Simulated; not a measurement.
# SiTe2Er3Mn3, r2SCAN: a self-consistent calculation at fixed positions

Program: an electronic-structure code (development build), plane waves with its own PAW datasets. The cell is a known structure type with other elements put in, then strained and with its atoms displaced. It was generated, and needn't be a real material.

## Input

Lengths are in Å, energies in eV and positions fractional. Keys for the starting density, mixing and convergence are left out.

```yaml
crystal:
  lattice:
    - [3.619234, 6.435621, -0.024191]
    - [-3.802392, 6.541367, 0.043703]
    - [-0.041398, 0.006869, 4.489042]
  atoms:
    - { symbol: Si, position: [0.024334, 0.987097, 0.48969] }
    - { symbol: Te, position: [0.31934, 0.330351, 0.975357] }
    - { symbol: Te, position: [0.670436, 0.672775, 0.997752] }
    - { symbol: Er, position: [0.564699, 0.431255, 0.493149] }
    - { symbol: Er, position: [0.426065, 0.994725, 0.496153] }
    - { symbol: Er, position: [0.016352, 0.572672, 0.517623] }
    - { symbol: Mn, position: [0.26204, 0.738358, 0.980258] }
    - { symbol: Mn, position: [0.721165, 0.013793, 0.981531] }
    - { symbol: Mn, position: [0.967724, 0.275022, 0.019149] }
kpoints:
  mp_grid: { grid: [3, 3, 4], shift: [0.0, 0.5, 0.5] }
magnetization:
  spin_polarized: false
scf:
  occupations: { method: fermi_dirac }
  lower_state_search: standard
hamiltonian:
  pseudopotentials: { kind: paw }
  xc: r2scan
basis:
  ecutwfc: 500
```

## Result

- Free energy: -62628.4196 eV per cell, -6958.7133 eV per atom (its zero depends on the PAW datasets)
- Energy extrapolated to zero smearing: -62627.6931 eV per cell
- Valence electrons: 147
- k-points at the start of the run: 18
- Spin: not polarised

Electrons near each atom are the smooth valence density's integral over a sphere (radii in Å: Si 1.40, Te 1.40, Er 1.40, Mn 1.40). The spheres may overlap, only waves up to 11 Å⁻¹ are summed, and the values aren't ionic charges.

| Atom | Electrons |
|---|---|
| Si 1 | 2.91 |
| Te 2 | 14.29 |
| Te 3 | 14.27 |
| Er 4 | 19.92 |
| Er 5 | 19.96 |
| Er 6 | 19.97 |
| Mn 7 | 14.08 |
| Mn 8 | 14.08 |
| Mn 9 | 14.08 |

Long-wave Fourier components of the smooth valence density, as its integral over the cell times exp(-iG·r), in electrons:

| h k l | d, Å | Re | Im |
|---|---|---|---|
| 0 1 0 | 6.520 | -15.5 | 0.41 |
| 1 1 0 | 6.487 | -14.1 | 0.90 |
| 1 0 0 | 6.363 | -15.6 | -1.33 |
| 0 0 1 | 4.489 | 6.48 | 4.23 |
| 1 2 0 | 3.783 | -9.13 | -4.58 |
| 0 1 1 | 3.728 | 7.33 | -2.65 |
| 1 -1 0 | 3.709 | -14.5 | -0.24 |
| 1 1 1 | 3.696 | 3.39 | -3.40 |
| 1 0 -1 | 3.693 | 8.09 | 4.66 |
| 2 1 0 | 3.691 | -4.65 | 4.24 |
| 1 1 -1 | 3.686 | 13.7 | 0.29 |
| 0 1 -1 | 3.667 | 12.2 | -0.76 |
| 1 0 1 | 3.643 | 12.2 | 4.93 |
| 0 2 0 | 3.260 | 14.4 | 0.91 |

This state isn't known to be the ground state.
